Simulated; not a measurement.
# WOCl4, r2SCANh: a self-consistent calculation at fixed positions

Program: an electronic-structure code (development build), plane waves with its own PAW datasets. The cell is strained, with displaced atoms. It was generated, and needn't be a real material.

## Input

Lengths are in Å, energies in eV and positions fractional. Keys for the starting density, mixing and convergence are left out.

```yaml
crystal:
  lattice:
    - [-0.000576, 0.000858, 4.05121]
    - [4.298288, -4.298997, 2.024082]
    - [4.299117, 4.29925, -2.025305]
  atoms:
    - { symbol: W, position: [0.988505, 0.011256, 0.994041] }
    - { symbol: O, position: [0.561598, 0.011061, 0.994391] }
    - { symbol: Cl, position: [0.36465, 0.800813, 0.332682] }
    - { symbol: Cl, position: [0.154486, 0.693121, 0.798018] }
    - { symbol: Cl, position: [0.811929, 0.19659, 0.66673] }
    - { symbol: Cl, position: [0.012314, 0.318329, 0.193076] }
kpoints:
  mp_grid: { grid: [4, 2, 2], shift: [0, 0, 0] }
magnetization:
  spin_polarized: false
scf:
  occupations: { method: fermi_dirac }
hamiltonian:
  pseudopotentials: { kind: paw }
  xc: r2scanh
basis:
  ecutwfc: 500
```

## Result

The hybrid ran on the mesh above. Its free energy and density were then corrected to a 5×3×3 mesh, by adding the change that an r2SCAN run showed between the two meshes.

- Free energy: -15303.1016 eV per cell, -2550.5169 eV per atom (its zero depends on the PAW datasets)
- Valence electrons: 48
- k-points at the start of the run: 12
- Spin: not polarised

Electrons near each atom are the smooth valence density's integral over a sphere (radii in Å: W 1.40, O 0.95, Cl 1.28). The spheres may overlap, only waves up to 11 Å⁻¹ are summed, and the values aren't ionic charges.

| Atom | Electrons |
|---|---|
| W 1 | 12.84 |
| O 2 | 5.78 |
| Cl 3 | 6.18 |
| Cl 4 | 6.23 |
| Cl 5 | 6.23 |
| Cl 6 | 6.26 |

Long-wave Fourier components of the smooth valence density, as the integral over the cell of the density times exp(-iG·r), in electrons:

| h k l | d, Å | Re | Im |
|---|---|---|---|
| 0 0 1 | 6.080 | 14.9 | 0.71 |
| 0 1 0 | 6.080 | 16.2 | -0.92 |
| 0 1 -1 | 4.300 | 12.2 | -2.13 |
| 0 1 1 | 4.299 | 11.3 | -0.40 |
| 1 0 0 | 3.666 | 9.59 | -0.71 |
| 1 0 -1 | 3.665 | 10.2 | -1.48 |
| 1 1 0 | 3.664 | 11.2 | -2.06 |
| 1 1 -1 | 3.664 | 11.1 | -2.46 |
| 0 0 2 | 3.040 | 2.31 | 0.56 |
| 0 2 0 | 3.040 | 0.80 | -1.38 |
| 1 -1 0 | 2.790 | -6.72 | 7.69 |
| 1 -1 -1 | 2.789 | 1.04 | 2.87 |
| 1 0 1 | 2.789 | 2.20 | 2.79 |
| 1 0 -2 | 2.789 | -6.28 | 7.65 |

This state isn't known to be the ground state.
